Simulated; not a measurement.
# Zn2SrSb2, a composed functional: a self-consistent calculation at fixed positions

Program: an electronic-structure code (development build), plane waves with its own PAW datasets. The cell is strained, with displaced atoms. It was generated, and needn't be a real material.

## Input

Lengths are in Å, energies in eV and positions fractional. Keys for the starting density, mixing and convergence are left out.

```yaml
crystal:
  lattice:
    - [2.209494, 3.835865, 0.150553]
    - [-2.249163, 3.858768, 0.149432]
    - [0.001922, 0.296974, 7.840221]
  atoms:
    - { symbol: Zn, position: [0.349634, 0.342406, 0.648978] }
    - { symbol: Zn, position: [0.698213, 0.683218, 0.370443] }
    - { symbol: Sr, position: [0.992772, 0.954639, 0.991303] }
    - { symbol: Sb, position: [0.346371, 0.324157, 0.267153] }
    - { symbol: Sb, position: [0.688201, 0.654485, 0.726757] }
kpoints:
  mp_grid: { grid: [3, 3, 1], shift: [0, 0, 0] }
magnetization:
  spin_polarized: false
scf:
  occupations: { method: fermi_dirac, width: 0.0142 }
hamiltonian:
  pseudopotentials: { kind: paw }
  xc:
    exchange: pbe
    correlation: pbe
    exx: { coeff: 0.369, omega: 0.177 }
basis:
  ecutwfc: 420
```

## Result

The hybrid ran on the mesh above. Its free energy and density were then corrected to a 5×5×3 mesh, by adding the change that a PBE run showed between the two meshes.

- Free energy: -23170.6169 eV per cell, -4634.1234 eV per atom (its zero depends on the PAW datasets)
- Valence electrons: 64
- k-points at the start of the run: 5
- Spin: not polarised

Electrons near each atom are the smooth valence density's integral over a sphere (radii in Å: Zn 1.40, Sr 1.40, Sb 1.40). The spheres may overlap, only waves up to 11 Å⁻¹ are summed, and the values aren't ionic charges.

| Atom | Electrons |
|---|---|
| Zn 1 | 11.16 |
| Zn 2 | 11.17 |
| Sr 3 | 8.03 |
| Sb 4 | 13.30 |
| Sb 5 | 13.35 |

Long-wave Fourier components of the smooth valence density, as its integral over the cell times exp(-iG·r), in electrons:

| h k l | d, Å | Re | Im |
|---|---|---|---|
| 0 0 1 | 7.823 | -9.28 | 1.21 |
| 0 0 2 | 3.911 | -18.4 | 0.30 |
| 0 1 0 | 3.873 | -14.3 | 1.65 |
| 1 1 0 | 3.839 | -15.7 | 4.79 |
| 1 0 0 | 3.838 | -12.8 | 2.67 |
| 1 1 1 | 3.556 | 18.9 | 3.11 |
| 0 1 1 | 3.524 | 6.85 | -2.08 |
| 1 0 1 | 3.501 | 6.39 | -1.71 |
| 0 1 -1 | 3.420 | 16.6 | 2.20 |
| 1 0 -1 | 3.393 | 16.4 | -1.76 |
| 1 1 -1 | 3.346 | 7.20 | -0.62 |
| 1 1 2 | 2.851 | 22.9 | -3.39 |
| 0 1 2 | 2.805 | 3.37 | 5.46 |
| 1 0 2 | 2.795 | 3.17 | 3.33 |

This state isn't known to be the ground state.
